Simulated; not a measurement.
# O6K4C2, r2SCAN: a self-consistent calculation at fixed positions

Program: an electronic-structure code (development build), plane waves with its own PAW datasets. The cell is strained, with displaced atoms. It was generated, and needn't be a real material.

## Input

Lengths are in Å, energies in eV and positions fractional. Keys for the starting density, mixing and convergence are left out.

```yaml
crystal:
  lattice:
    - [5.697245, 0.077743, -0.017825]
    - [2.780674, -5.003028, 0.019702]
    - [0.856106, 0.051586, -6.942982]
  atoms:
    - { symbol: O, position: [0.219079, 0.585196, 0.247816] }
    - { symbol: O, position: [0.792204, 0.394422, 0.74793] }
    - { symbol: K, position: [0.324978, 0.330718, 0.743575] }
    - { symbol: K, position: [0.661047, 0.65928, 0.255121] }
    - { symbol: O, position: [0.576642, 0.209928, 0.291939] }
    - { symbol: O, position: [0.227962, 0.205557, 0.2085] }
    - { symbol: O, position: [0.430969, 0.777488, 0.707544] }
    - { symbol: O, position: [0.797129, 0.781213, 0.784812] }
    - { symbol: K, position: [0.989345, 0.005494, 0.489757] }
    - { symbol: K, position: [0.992248, 0.000646, 0.009661] }
    - { symbol: C, position: [0.337604, 0.343219, 0.248644] }
    - { symbol: C, position: [0.660779, 0.656662, 0.754443] }
kpoints:
  mp_grid: { grid: [4, 4, 3], shift: [0.0, 0.5, 0.0] }
magnetization:
  spin_polarized: false
scf:
  occupations: { method: fermi_dirac }
  lower_state_search: "off"
hamiltonian:
  pseudopotentials: { kind: paw }
  xc: r2scan
basis:
  ecutwfc: 500
```

## Result

- Free energy: -10091.5662 eV per cell, -840.9638 eV per atom (its zero depends on the PAW datasets)
- Energy extrapolated to zero smearing: -10091.5662 eV per cell
- Valence electrons: 80
- k-points at the start of the run: 24
- Spin: not polarised

Electrons near each atom are the smooth valence density's integral over a sphere (radii in Å: O 0.95, K 1.40, C 1.06). The spheres may overlap, only waves up to 11 Å⁻¹ are summed, and the values aren't ionic charges.

| Atom | Electrons |
|---|---|
| O 1 | 6.09 |
| O 2 | 5.93 |
| K 3 | 7.82 |
| K 4 | 7.82 |
| O 5 | 6.01 |
| O 6 | 6.00 |
| O 7 | 6.04 |
| O 8 | 5.92 |
| K 9 | 7.87 |
| K 10 | 7.86 |
| C 11 | 6.36 |
| C 12 | 5.93 |

Long-wave Fourier components of the smooth valence density, as its integral over the cell times exp(-iG·r), in electrons:

| h k l | d, Å | Re | Im |
|---|---|---|---|
| 0 0 1 | 6.940 | -0.71 | -0.90 |
| 0 1 0 | 5.040 | -0.56 | -0.95 |
| 1 0 0 | 4.984 | -1.03 | 0.49 |
| 1 1 0 | 4.877 | 1.37 | 0.55 |
| 1 0 1 | 4.291 | -5.96 | 0.29 |
| 1 1 1 | 4.198 | 6.17 | -0.93 |
| 0 1 -1 | 4.100 | 7.68 | 1.04 |
| 0 1 1 | 4.056 | -7.26 | -0.75 |
| 1 0 -1 | 3.842 | 12.2 | -1.20 |
| 1 1 -1 | 3.810 | -11.6 | 1.10 |
| 0 0 2 | 3.470 | -32.0 | -0.62 |
| 1 0 2 | 3.017 | 13.4 | 0.95 |
| 1 1 2 | 2.975 | 13.0 | 0.60 |
| 1 -1 0 | 2.921 | 19.9 | 0.84 |

This state isn't known to be the ground state.
